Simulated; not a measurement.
# Mn2Br6Rb2, r2SCAN +U: a self-consistent calculation at fixed positions

Program: an electronic-structure code (development build), plane waves with its own PAW datasets. The cell is a known structure type with other elements put in, at an estimated volume. It was generated, and needn't be a real material.

## Input

Lengths are in Å, energies in eV and positions fractional. Keys for the starting density, mixing and convergence are left out.

```yaml
crystal:
  lattice:
    - [0.0, 5.48921448, 5.48921448]
    - [5.48921448, 0.0, 5.48921448]
    - [5.48921448, 5.48921448, 0.0]
  atoms:
    - { symbol: Mn, position: [0.0, 0.0, 0.0], spin: 5.0 }
    - { symbol: Mn, position: [0.5, 0.5, 0.5], spin: -5.0 }
    - { symbol: Br, position: [0.75, 0.25, 0.25] }
    - { symbol: Br, position: [0.25, 0.75, 0.75] }
    - { symbol: Br, position: [0.25, 0.75, 0.25] }
    - { symbol: Br, position: [0.75, 0.25, 0.75] }
    - { symbol: Br, position: [0.25, 0.25, 0.75] }
    - { symbol: Br, position: [0.75, 0.75, 0.25] }
    - { symbol: Rb, position: [0.25, 0.25, 0.25] }
    - { symbol: Rb, position: [0.75, 0.75, 0.75] }
kpoints:
  mp_grid: { grid: [3, 3, 3], shift: [0.0, 0.0, 0.0] }
magnetization:
  spin_polarized: true
scf:
  occupations: { method: fermi_dirac }
hamiltonian:
  pseudopotentials: { kind: paw }
  xc: r2scan
  hubbard:
    projectors: all-electron-ortho-atomic
    sites: [{ species: Mn, l: d, u_eff: 4.52 }]
basis:
  ecutwfc: 500
```

## Result

- Free energy: -31135.3778 eV per cell, -3113.5378 eV per atom (its zero depends on the PAW datasets)
- Energy extrapolated to zero smearing: -31135.3778 eV per cell
- Valence electrons: 90
- k-points at the start of the run: 4
- Spin: collinear
- Total spin moment of the cell: about 0.0 μB

Electrons near each atom are the smooth valence density's integral over a sphere (radii in Å: Mn 1.40, Br 1.40, Rb 1.40). The spheres may overlap, only waves up to 11 Å⁻¹ are summed, and the values aren't ionic charges. The spin moments are the program's own, from other spheres that don't overlap.

| Atom | Electrons | Spin moment, μB |
|---|---|---|
| Mn 1 | 13.60 | 4.66 |
| Mn 2 | 13.60 | -4.66 |
| Br 3 | 6.13 | 0.00 |
| Br 4 | 6.13 | 0.00 |
| Br 5 | 6.13 | 0.00 |
| Br 6 | 6.13 | 0.00 |
| Br 7 | 6.13 | 0.00 |
| Br 8 | 6.13 | 0.00 |
| Rb 9 | 7.43 | 0.00 |
| Rb 10 | 7.43 | 0.00 |

Long-wave Fourier components of the smooth valence density, as its integral over the cell times exp(-iG·r), in electrons:

| h k l | d, Å | Re | Im |
|---|---|---|---|
| 0 1 1 | 5.489 | 23.2 | 0.00 |
| 1 0 1 | 5.489 | 23.2 | 0.00 |
| 1 1 0 | 5.489 | 23.2 | 0.00 |
| 0 1 -1 | 3.881 | 25.4 | 0.00 |
| 1 0 -1 | 3.881 | 25.4 | 0.00 |
| 1 1 2 | 3.881 | 25.4 | 0.00 |
| 1 2 1 | 3.881 | 25.4 | 0.00 |
| 1 -1 0 | 3.881 | 25.4 | 0.00 |
| 2 1 1 | 3.881 | 25.4 | 0.00 |
| 0 0 2 | 3.169 | -6.94 | 0.00 |
| 0 2 0 | 3.169 | -6.94 | 0.00 |
| 2 0 0 | 3.169 | -6.94 | 0.00 |
| 2 2 2 | 3.169 | -6.94 | 0.00 |
| 0 2 2 | 2.745 | 41.1 | 0.00 |

This state isn't known to be the ground state.
